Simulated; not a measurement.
# Ti2O2, PBE +U: a self-consistent calculation at fixed positions

Program: an electronic-structure code (development build), plane waves with its own PAW datasets. The cell is a known structure type with other elements put in, at an estimated volume. It was generated, and needn't be a real material.

## Input

Lengths are in Å, energies in eV and positions fractional. Keys for the starting density, mixing and convergence are left out.

```yaml
crystal:
  lattice:
    - [2.26039273, 2.26039273, 0.0]
    - [-2.26039273, 2.26039273, 0.0]
    - [0.0, 0.0, 4.52078546]
  atoms:
    - { symbol: Ti, position: [0.0, 0.0, 0.0], spin: 2.0 }
    - { symbol: Ti, position: [0.5, 0.5, 0.5], spin: 2.0 }
    - { symbol: O, position: [0.0, 0.0, 0.5] }
    - { symbol: O, position: [0.5, 0.5, 0.0] }
kpoints:
  mp_grid: { grid: [6, 6, 4], shift: [0.5, 0.5, 0.5] }
magnetization:
  spin_polarized: true
scf:
  occupations: { method: fermi_dirac }
hamiltonian:
  pseudopotentials: { kind: paw }
  xc: pbe
  hubbard:
    projectors: all-electron-ortho-atomic
    sites: [{ species: Ti, l: d, u_eff: 2.98 }]
basis:
  ecutwfc: 420
```

## Result

- Free energy: -6134.0333 eV per cell, -1533.5083 eV per atom (its zero depends on the PAW datasets)
- Energy extrapolated to zero smearing: -6134.0329 eV per cell
- Valence electrons: 36
- k-points at the start of the run: 72 (the crystal's symmetry wasn't imposed)
- Spin: collinear
- Total spin moment of the cell: about 0.0 μB

Electrons near each atom are the smooth valence density's integral over a sphere (radii in Å: Ti 1.40, O 0.95). The spheres may overlap, only waves up to 11 Å⁻¹ are summed, and the values aren't ionic charges. The spin moments are the program's own, from other spheres that don't overlap.

| Atom | Electrons | Spin moment, μB |
|---|---|---|
| Ti 1 | 10.94 | -1.34 |
| Ti 2 | 10.94 | 1.34 |
| O 3 | 5.72 | 0.00 |
| O 4 | 5.72 | 0.00 |

Long-wave Fourier components of the smooth valence density, as its integral over the cell times exp(-iG·r), in electrons:

| h k l | d, Å | Re | Im |
|---|---|---|---|
| 0 1 1 | 2.610 | 5.10 | 0.00 |
| 0 1 -1 | 2.610 | 4.93 | 0.00 |
| 1 0 1 | 2.610 | 4.95 | 0.00 |
| 1 0 -1 | 2.610 | 4.95 | 0.00 |
| 0 0 2 | 2.260 | 18.3 | 0.00 |
| 1 1 0 | 2.260 | 18.5 | 0.00 |
| 1 -1 0 | 2.260 | 18.5 | 0.00 |
| 0 2 0 | 1.598 | 11.2 | 0.00 |
| 1 1 2 | 1.598 | 11.3 | 0.00 |
| 1 1 -2 | 1.598 | 10.8 | 0.00 |
| 1 -1 2 | 1.598 | 10.8 | 0.00 |
| 1 -1 -2 | 1.598 | 11.3 | 0.00 |
| 2 0 0 | 1.598 | 10.8 | 0.00 |
| 0 1 3 | 1.363 | 2.01 | 0.00 |

This state isn't known to be the ground state.
